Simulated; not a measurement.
# Se4K2Nb2, a composed functional: a self-consistent calculation at fixed positions

Program: an electronic-structure code (development build), plane waves with its own PAW datasets. The cell is disordered. It was generated, and needn't be a real material.

## Input

Lengths are in Å, energies in eV and positions fractional. Keys for the starting density, mixing and convergence are left out.

```yaml
crystal:
  lattice:
    - [6.739513, -0.090636, -0.783507]
    - [0.704968, 4.603241, 0.883194]
    - [-1.118003, -2.970131, 5.506911]
  atoms:
    - { symbol: Se, position: [0.847134, 0.167555, 0.40828] }
    - { symbol: Se, position: [0.596577, 0.883548, 0.071532] }
    - { symbol: Se, position: [0.240724, 0.888926, 0.320662] }
    - { symbol: Se, position: [0.167415, 0.872584, 0.926814] }
    - { symbol: K, position: [0.350399, 0.284794, 0.785167] }
    - { symbol: K, position: [0.866405, 0.354573, 0.018228] }
    - { symbol: Nb, position: [0.816865, 0.753076, 0.596538] }
    - { symbol: Nb, position: [0.4426, 0.371551, 0.339398] }
kpoints:
  mp_grid: { grid: [3, 4, 3], shift: [0.5, 0.5, 0.0] }
magnetization:
  spin_polarized: false
scf:
  occupations: { method: cold, width: 0.0304 }
  lower_state_search: "off"
hamiltonian:
  pseudopotentials: { kind: paw }
  xc: { exchange: { slater: 0.1, b88: 0.9 }, correlation: pbe }
basis:
  ecutwfc: 420
```

## Result

- Free energy: -34036.2320 eV per cell, -4254.5290 eV per atom (its zero depends on the PAW datasets)
- Energy extrapolated to zero smearing: -34036.2318 eV per cell
- Valence electrons: 108
- k-points at the start of the run: 18
- Spin: not polarised

Electrons near each atom are the smooth valence density's integral over a sphere (radii in Å: Se 1.40, K 1.40, Nb 1.40). The spheres may overlap, only waves up to 11 Å⁻¹ are summed, and the values aren't ionic charges.

| Atom | Electrons |
|---|---|
| Se 1 | 15.18 |
| Se 2 | 15.06 |
| Se 3 | 15.12 |
| Se 4 | 15.15 |
| K 5 | 8.00 |
| K 6 | 7.97 |
| Nb 7 | 11.15 |
| Nb 8 | 11.20 |

Long-wave Fourier components of the smooth valence density, as its integral over the cell times exp(-iG·r), in electrons:

| h k l | d, Å | Re | Im |
|---|---|---|---|
| 1 0 0 | 6.533 | -0.87 | -1.23 |
| 0 0 1 | 5.838 | 2.08 | -16.9 |
| 1 0 -1 | 5.011 | -6.01 | -17.5 |
| 0 1 0 | 4.491 | 23.9 | 6.29 |
| 0 1 -1 | 4.228 | 10.4 | 19.7 |
| 1 1 -1 | 3.941 | -0.93 | 3.76 |
| 1 0 1 | 3.901 | -4.62 | -0.43 |
| 1 1 0 | 3.755 | 13.3 | -4.96 |
| 1 -1 0 | 3.650 | -4.19 | -7.35 |
| 2 0 0 | 3.267 | -18.5 | 9.71 |
| 1 -1 1 | 3.255 | -3.35 | 11.8 |
| 2 0 -1 | 3.208 | 5.57 | -26.3 |
| 0 1 1 | 3.133 | 2.28 | 3.19 |
| 1 -1 -1 | 2.956 | -18.0 | -12.1 |

This state isn't known to be the ground state.
